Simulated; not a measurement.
# Ge4Lu4TeAu3, PBE: a self-consistent calculation at fixed positions

Program: an electronic-structure code (development build), plane waves with its own PAW datasets. The cell is a crystal's, with a point defect. It was generated, and needn't be a real material.

## Input

Lengths are in Å, energies in eV and positions fractional. Keys for the starting density, mixing and convergence are left out.

```yaml
crystal:
  lattice:
    - [6.69165, 3.742118, 0.013399]
    - [-2.248177, 3.77265, -0.001916]
    - [0.012444, 0.003589, 7.355174]
  atoms:
    - { symbol: Ge, position: [0.113391, 0.506078, 0.291772] }
    - { symbol: Ge, position: [0.647159, 0.012788, 0.265979] }
    - { symbol: Ge, position: [0.301991, 0.938114, 0.792813] }
    - { symbol: Ge, position: [0.840542, 0.54227, 0.805352] }
    - { symbol: Lu, position: [0.987504, 0.964493, 0.965028] }
    - { symbol: Lu, position: [0.51356, 0.453777, 0.98668] }
    - { symbol: Lu, position: [0.033471, 0.925632, 0.511069] }
    - { symbol: Lu, position: [0.519201, 0.474199, 0.47343] }
    - { symbol: Te, position: [0.172582, 0.417114, 0.714325] }
    - { symbol: Au, position: [0.663666, 0.973225, 0.652467] }
    - { symbol: Au, position: [0.377914, 0.974677, 0.181627] }
    - { symbol: Au, position: [0.814143, 0.526219, 0.173846] }
kpoints:
  mp_grid: { grid: [3, 4, 3], shift: [0.0, 0.5, 0.5] }
magnetization:
  spin_polarized: false
scf:
  occupations: { method: fermi_dirac }
  lower_state_search: "off"
hamiltonian:
  pseudopotentials: { kind: paw }
  xc: pbe
basis:
  ecutwfc: 420
```

## Result

- Free energy: -122539.0342 eV per cell, -10211.5862 eV per atom (its zero depends on the PAW datasets)
- Energy extrapolated to zero smearing: -122538.9553 eV per cell
- Valence electrons: 229
- k-points at the start of the run: 18
- Spin: not polarised

Electrons near each atom are the smooth valence density's integral over a sphere (radii in Å: Ge 1.40, Lu 1.40, Te 1.40, Au 1.40). The spheres may overlap, only waves up to 11 Å⁻¹ are summed, and the values aren't ionic charges.

| Atom | Electrons |
|---|---|
| Ge 1 | 13.06 |
| Ge 2 | 13.54 |
| Ge 3 | 13.29 |
| Ge 4 | 13.27 |
| Lu 5 | 23.09 |
| Lu 6 | 22.98 |
| Lu 7 | 23.07 |
| Lu 8 | 22.89 |
| Te 9 | 14.49 |
| Au 10 | 17.95 |
| Au 11 | 18.14 |
| Au 12 | 18.16 |

Long-wave Fourier components of the smooth valence density, as its integral over the cell times exp(-iG·r), in electrons:

| h k l | d, Å | Re | Im |
|---|---|---|---|
| 1 0 0 | 7.664 | -3.41 | 8.45 |
| 0 0 1 | 7.355 | 5.00 | 0.95 |
| 1 0 1 | 5.316 | 7.31 | 16.7 |
| 1 0 -1 | 5.298 | -5.92 | -9.08 |
| 0 1 0 | 4.390 | 2.27 | 12.9 |
| 1 -1 0 | 3.855 | 25.2 | -28.7 |
| 2 0 0 | 3.832 | 38.2 | -15.3 |
| 0 1 -1 | 3.771 | -2.74 | -11.0 |
| 0 1 1 | 3.768 | -5.26 | 4.99 |
| 1 1 0 | 3.765 | 19.7 | 7.51 |
| 0 0 2 | 3.678 | 4.36 | -4.20 |
| 1 -1 1 | 3.418 | -5.99 | -1.22 |
| 1 -1 -1 | 3.411 | 5.94 | -36.4 |
| 2 0 1 | 3.403 | 0.93 | 28.3 |

This state isn't known to be the ground state.
